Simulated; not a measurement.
# Co6MgP4, a composed functional: a self-consistent calculation at fixed positions

Program: an electronic-structure code (development build), plane waves with its own PAW datasets. The cell is strained, with displaced atoms. It was generated, and needn't be a real material.

## Input

Lengths are in Å, energies in eV and positions fractional. Keys for the starting density, mixing and convergence are left out.

```yaml
crystal:
  lattice:
    - [3.209618, 5.674734, -0.091454]
    - [-3.391142, 5.779537, 0.015303]
    - [-0.054598, -0.022485, 3.550004]
  atoms:
    - { symbol: Co, position: [0.547624, 0.920098, 0.002394] }
    - { symbol: Co, position: [0.93272, 0.533092, 0.998342] }
    - { symbol: Co, position: [0.534121, 0.535747, 0.002779] }
    - { symbol: Co, position: [0.197787, 0.600566, 0.505205] }
    - { symbol: Co, position: [0.596027, 0.202313, 0.490549] }
    - { symbol: Co, position: [0.203237, 0.204919, 0.498119] }
    - { symbol: Mg, position: [0.998473, 0.006976, 0.011266] }
    - { symbol: P, position: [0.818204, 0.367663, 0.506944] }
    - { symbol: P, position: [0.371105, 0.809925, 0.502059] }
    - { symbol: P, position: [0.820302, 0.80837, 0.500635] }
    - { symbol: P, position: [0.335264, 0.329699, 0.015424] }
kpoints:
  mp_grid: { grid: [3, 3, 5], shift: [0.5, 0.0, 0.5] }
magnetization:
  spin_polarized: false
scf:
  occupations: { method: fermi_dirac }
  lower_state_search: "off"
hamiltonian:
  pseudopotentials: { kind: paw }
  xc: { exchange: rpbe, correlation: pbe }
basis:
  ecutwfc: 420
```

## Result

- Free energy: -35754.6267 eV per cell, -3250.4206 eV per atom (its zero depends on the PAW datasets)
- Energy extrapolated to zero smearing: -35754.5003 eV per cell
- Valence electrons: 132
- k-points at the start of the run: 23
- Spin: not polarised

Electrons near each atom are the smooth valence density's integral over a sphere (radii in Å: Co 1.39, Mg 1.40, P 1.39). The spheres may overlap, only waves up to 11 Å⁻¹ are summed, and the values aren't ionic charges.

| Atom | Electrons |
|---|---|
| Co 1 | 17.04 |
| Co 2 | 17.14 |
| Co 3 | 17.09 |
| Co 4 | 17.33 |
| Co 5 | 17.25 |
| Co 6 | 17.27 |
| Mg 7 | 8.95 |
| P 8 | 5.01 |
| P 9 | 4.97 |
| P 10 | 5.07 |
| P 11 | 5.34 |

Long-wave Fourier components of the smooth valence density, as its integral over the cell times exp(-iG·r), in electrons:

| h k l | d, Å | Re | Im |
|---|---|---|---|
| 0 1 0 | 5.796 | -13.1 | -5.89 |
| 1 1 0 | 5.725 | -12.7 | 6.90 |
| 1 0 0 | 5.638 | -11.6 | -5.53 |
| 0 0 1 | 3.548 | 2.75 | -1.48 |
| 1 2 0 | 3.350 | -7.18 | -0.10 |
| 1 -1 0 | 3.298 | -7.09 | 1.68 |
| 2 1 0 | 3.258 | -7.69 | -0.64 |
| 0 1 1 | 3.055 | -5.89 | 23.3 |
| 1 0 -1 | 3.050 | -5.04 | 24.4 |
| 1 1 -1 | 3.035 | -4.82 | -24.2 |
| 0 1 -1 | 2.998 | -3.49 | 25.5 |
| 1 1 1 | 2.998 | -4.02 | -25.1 |
| 1 0 1 | 2.958 | -3.86 | 25.9 |
| 0 2 0 | 2.898 | 15.6 | -20.9 |

This state isn't known to be the ground state.
